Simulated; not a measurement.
# MgTl, r2SCAN: a self-consistent calculation at fixed positions

Program: an electronic-structure code (development build), plane waves with its own PAW datasets. The cell matches entry 1523145 of the Crystallography Open Database, at 1.008 times its volume per atom.

## Input

Lengths are in Å, energies in eV and positions fractional. Keys for the starting density, mixing and convergence are left out.

```yaml
crystal:
  lattice:
    - [3.644586, 0.0, 0.0]
    - [0.0, 3.644586, 0.0]
    - [0.0, 0.0, 3.644586]
  atoms:
    - { symbol: Mg, position: [0.0, 0.0, 0.0] }
    - { symbol: Tl, position: [0.5, 0.5, 0.5] }
kpoints:
  mp_grid: { grid: [5, 5, 5], shift: [0.0, 0.0, 0.0] }
magnetization:
  spin_polarized: false
scf:
  occupations: { method: fermi_dirac }
  lower_state_search: "off"
hamiltonian:
  pseudopotentials: { kind: paw }
  xc: r2scan
basis:
  ecutwfc: 500
```

## Result

- Free energy: -13385.0429 eV per cell, -6692.5214 eV per atom (its zero depends on the PAW datasets)
- Energy extrapolated to zero smearing: -13385.0361 eV per cell
- Valence electrons: 23
- k-points at the start of the run: 10
- Spin: not polarised

Electrons near each atom are the smooth valence density's integral over a sphere (radii in Å: Mg 1.40, Tl 1.40). The spheres may overlap, only waves up to 11 Å⁻¹ are summed, and the values aren't ionic charges.

| Atom | Electrons |
|---|---|
| Mg 1 | 8.75 |
| Tl 2 | 11.39 |

Long-wave Fourier components of the smooth valence density, as its integral over the cell times exp(-iG·r), in electrons:

| h k l | d, Å | Re | Im |
|---|---|---|---|
| 0 0 1 | 3.645 | -0.71 | 0.00 |
| 0 1 0 | 3.645 | -0.71 | 0.00 |
| 1 0 0 | 3.645 | -0.71 | 0.00 |
| 0 1 1 | 2.577 | 12.3 | 0.00 |
| 0 1 -1 | 2.577 | 12.3 | 0.00 |
| 1 0 1 | 2.577 | 12.3 | 0.00 |
| 1 0 -1 | 2.577 | 12.3 | 0.00 |
| 1 1 0 | 2.577 | 12.3 | 0.00 |
| 1 -1 0 | 2.577 | 12.3 | 0.00 |
| 1 1 1 | 2.104 | 1.78 | 0.00 |
| 1 1 -1 | 2.104 | 1.78 | 0.00 |
| 1 -1 1 | 2.104 | 1.78 | 0.00 |
| 1 -1 -1 | 2.104 | 1.78 | 0.00 |
| 0 0 2 | 1.822 | 8.57 | 0.00 |

This state isn't known to be the ground state.
